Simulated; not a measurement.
# Ho4Ni4Sb4Au, PBE: a self-consistent calculation at fixed positions

Program: an electronic-structure code (development build), plane waves with its own PAW datasets. The cell is a crystal's, with a point defect. It was generated, and needn't be a real material.

## Input

Lengths are in Å, energies in eV and positions fractional. Keys for the starting density, mixing and convergence are left out.

```yaml
crystal:
  lattice:
    - [-3.29176, 0.058733, 3.339335]
    - [3.145643, -6.456818, 3.075751]
    - [3.206303, 6.634945, 3.371344]
  atoms:
    - { symbol: Ho, position: [0.009175, 0.247544, 0.732918] }
    - { symbol: Ho, position: [0.010078, 0.74147, 0.250945] }
    - { symbol: Ho, position: [0.496832, 0.255233, 0.255686] }
    - { symbol: Ho, position: [0.504441, 0.756165, 0.752427] }
    - { symbol: Ni, position: [0.01969, 0.126398, 0.377707] }
    - { symbol: Ni, position: [0.008735, 0.617648, 0.869569] }
    - { symbol: Ni, position: [0.497729, 0.114527, 0.865419] }
    - { symbol: Ni, position: [0.495793, 0.625068, 0.377322] }
    - { symbol: Sb, position: [0.999769, 0.005339, 0.997841] }
    - { symbol: Sb, position: [0.99325, 0.504949, 0.5079] }
    - { symbol: Sb, position: [0.483111, 0.999647, 0.493938] }
    - { symbol: Sb, position: [0.521259, 0.506866, 0.000941] }
    - { symbol: Au, position: [0.864042, 0.900481, 0.601203] }
kpoints:
  mp_grid: { grid: [4, 3, 3], shift: [0.5, 0.0, 0.0] }
magnetization:
  spin_polarized: false
scf:
  occupations: { method: fermi_dirac }
  lower_state_search: "off"
hamiltonian:
  pseudopotentials: { kind: paw }
  xc: pbe
basis:
  ecutwfc: 420
```

## Result

- Free energy: -107719.6124 eV per cell, -8286.1240 eV per atom (its zero depends on the PAW datasets)
- Energy extrapolated to zero smearing: -107718.1506 eV per cell
- Valence electrons: 235
- k-points at the start of the run: 18
- Spin: not polarised

Electrons near each atom are the smooth valence density's integral over a sphere (radii in Å: Ho 1.40, Ni 1.38, Sb 1.40, Au 1.40). The spheres may overlap, only waves up to 11 Å⁻¹ are summed, and the values aren't ionic charges.

| Atom | Electrons |
|---|---|
| Ho 1 | 19.12 |
| Ho 2 | 19.05 |
| Ho 3 | 18.98 |
| Ho 4 | 19.17 |
| Ni 5 | 17.60 |
| Ni 6 | 17.55 |
| Ni 7 | 17.57 |
| Ni 8 | 17.61 |
| Sb 9 | 13.12 |
| Sb 10 | 13.18 |
| Sb 11 | 13.50 |
| Sb 12 | 13.13 |
| Au 13 | 18.40 |

Long-wave Fourier components of the smooth valence density, as its integral over the cell times exp(-iG·r), in electrons:

| h k l | d, Å | Re | Im |
|---|---|---|---|
| 0 0 1 | 7.578 | -18.1 | 12.1 |
| 0 1 0 | 7.309 | 13.6 | 10.9 |
| 0 1 -1 | 6.541 | -5.08 | -15.4 |
| 1 0 0 | 4.687 | 10.1 | 7.01 |
| 0 1 1 | 4.522 | -15.3 | 4.94 |
| 1 0 1 | 4.034 | -16.9 | 1.00 |
| 0 1 -2 | 3.989 | -1.51 | 11.7 |
| 1 -1 0 | 3.950 | 13.2 | 1.55 |
| 1 1 0 | 3.941 | -2.14 | 8.73 |
| 1 0 -1 | 3.941 | -0.52 | -11.8 |
| 0 2 -1 | 3.870 | 9.09 | -15.7 |
| 1 -1 1 | 3.856 | -35.9 | -52.3 |
| 0 0 2 | 3.789 | -17.7 | 45.1 |
| 1 1 -1 | 3.766 | -11.6 | 50.0 |

This state isn't known to be the ground state.
